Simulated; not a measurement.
# Na2O2Pt, PBE: a self-consistent calculation at fixed positions

Program: an electronic-structure code (development build), plane waves with its own PAW datasets. The cell is strained, with displaced atoms. It was generated, and needn't be a real material.

## Input

Lengths are in Å, energies in eV and positions fractional. Keys for the starting density, mixing and convergence are left out.

```yaml
crystal:
  lattice:
    - [-0.023775, 3.12735, 0.000819]
    - [4.278675, -0.03495, 0.029937]
    - [2.096148, 1.544941, -4.738461]
  atoms:
    - { symbol: Na, position: [0.299009, 0.313231, 0.355189] }
    - { symbol: Na, position: [0.649652, 0.672648, 0.650656] }
    - { symbol: O, position: [0.381658, 0.841053, 0.267587] }
    - { symbol: O, position: [0.63015, 0.173358, 0.71575] }
    - { symbol: Pt, position: [0.995983, 0.934147, 0.008842] }
kpoints:
  mp_grid: { grid: [6, 5, 4], shift: [0.5, 0.0, 0.5] }
magnetization:
  spin_polarized: false
scf:
  occupations: { method: fermi_dirac, width: 0.0159 }
  lower_state_search: "off"
hamiltonian:
  pseudopotentials: { kind: paw }
  xc: pbe
basis:
  ecutwfc: 420
```

## Result

- Free energy: -16630.4495 eV per cell, -3326.0899 eV per atom (its zero depends on the PAW datasets)
- Energy extrapolated to zero smearing: -16630.4495 eV per cell
- Valence electrons: 48
- k-points at the start of the run: 60
- Spin: not polarised

Electrons near each atom are the smooth valence density's integral over a sphere (radii in Å: Na 1.40, O 0.95, Pt 1.40). The spheres may overlap, only waves up to 11 Å⁻¹ are summed, and the values aren't ionic charges.

| Atom | Electrons |
|---|---|
| Na 1 | 8.64 |
| Na 2 | 8.67 |
| O 3 | 5.74 |
| O 4 | 5.65 |
| Pt 5 | 17.24 |

Long-wave Fourier components of the smooth valence density, as the integral over the cell of the density times exp(-iG·r), in electrons:

| h k l | d, Å | Re | Im |
|---|---|---|---|
| 0 0 1 | 4.753 | 3.40 | -0.69 |
| 0 1 0 | 3.921 | 10.8 | 4.77 |
| 0 1 1 | 3.881 | 13.2 | 4.51 |
| 1 0 0 | 2.971 | -1.46 | -0.46 |
| 1 0 1 | 2.970 | -0.18 | -1.25 |
| 0 1 -1 | 2.563 | 12.8 | 5.65 |
| 1 -1 0 | 2.544 | 13.1 | -2.13 |
| 0 1 2 | 2.530 | 14.8 | 2.41 |
| 1 1 1 | 2.506 | 12.6 | 5.93 |
| 0 0 2 | 2.377 | -1.94 | -1.54 |
| 1 -1 1 | 2.250 | 2.81 | -3.91 |
| 1 -1 -1 | 2.236 | 0.06 | -3.43 |
| 1 0 -1 | 2.227 | 24.5 | 2.15 |
| 1 0 2 | 2.225 | 25.2 | 1.14 |

This state isn't known to be the ground state.
